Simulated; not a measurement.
# Tb2P2O8, PBE: a self-consistent calculation at fixed positions

Program: an electronic-structure code (development build), plane waves with its own PAW datasets. The cell is disordered. It was generated, and needn't be a real material.

## Input

Lengths are in Å, energies in eV and positions fractional. Keys for the starting density, mixing and convergence are left out.

```yaml
crystal:
  lattice:
    - [5.004792, -1.031955, 0.53166]
    - [-0.342996, 6.158174, -0.241226]
    - [0.707095, -0.009647, 4.8489]
  atoms:
    - { symbol: Tb, position: [0.610902, 0.071306, 0.370651] }
    - { symbol: Tb, position: [0.905578, 0.627895, 0.104827] }
    - { symbol: P, position: [0.299983, 0.054281, 0.949459] }
    - { symbol: P, position: [0.344307, 0.419607, 0.08675] }
    - { symbol: O, position: [0.789465, 0.706911, 0.638582] }
    - { symbol: O, position: [0.884925, 0.251248, 0.83652] }
    - { symbol: O, position: [0.651507, 0.386635, 0.746325] }
    - { symbol: O, position: [0.585434, 0.872997, 0.842355] }
    - { symbol: O, position: [0.110277, 0.246022, 0.444507] }
    - { symbol: O, position: [0.944513, 0.981927, 0.813751] }
    - { symbol: O, position: [0.001999, 0.49234, 0.560299] }
    - { symbol: O, position: [0.041266, 0.950242, 0.446297] }
kpoints:
  mp_grid: { grid: [4, 3, 4], shift: [0.5, 0.0, 0.0] }
magnetization:
  spin_polarized: false
scf:
  occupations: { method: fermi_dirac }
  lower_state_search: "off"
hamiltonian:
  pseudopotentials: { kind: paw }
  xc: pbe
basis:
  ecutwfc: 420
```

## Result

- Free energy: -25905.8333 eV per cell, -2158.8194 eV per atom (its zero depends on the PAW datasets)
- Energy extrapolated to zero smearing: -25905.0030 eV per cell
- Valence electrons: 96
- k-points at the start of the run: 24
- Spin: not polarised

Electrons near each atom are the smooth valence density's integral over a sphere (radii in Å: Tb 1.40, P 1.39, O 0.95). The spheres may overlap, only waves up to 11 Å⁻¹ are summed, and the values aren't ionic charges.

| Atom | Electrons |
|---|---|
| Tb 1 | 16.77 |
| Tb 2 | 16.85 |
| P 3 | 4.69 |
| P 4 | 4.62 |
| O 5 | 5.45 |
| O 6 | 5.44 |
| O 7 | 5.50 |
| O 8 | 5.51 |
| O 9 | 5.49 |
| O 10 | 5.50 |
| O 11 | 5.44 |
| O 12 | 5.47 |

Long-wave Fourier components of the smooth valence density, as its integral over the cell times exp(-iG·r), in electrons:

| h k l | d, Å | Re | Im |
|---|---|---|---|
| 0 1 0 | 5.962 | 7.03 | -1.79 |
| 1 0 0 | 4.819 | 15.1 | 24.8 |
| 0 0 1 | 4.752 | -3.19 | 0.61 |
| 1 -1 0 | 4.325 | -6.92 | -8.56 |
| 1 0 1 | 3.879 | -2.65 | 2.55 |
| 0 1 1 | 3.744 | -10.1 | 7.82 |
| 0 1 -1 | 3.689 | -11.1 | 11.8 |
| 1 -1 1 | 3.582 | -2.22 | 0.16 |
| 1 1 0 | 3.353 | -18.9 | 7.26 |
| 1 0 -1 | 3.040 | 6.40 | -0.12 |
| 1 1 1 | 2.998 | 11.8 | 7.56 |
| 0 2 0 | 2.981 | 9.28 | -10.3 |
| 1 -1 -1 | 2.917 | 7.48 | -14.6 |
| 1 -2 0 | 2.885 | -11.9 | 5.73 |

This state isn't known to be the ground state.
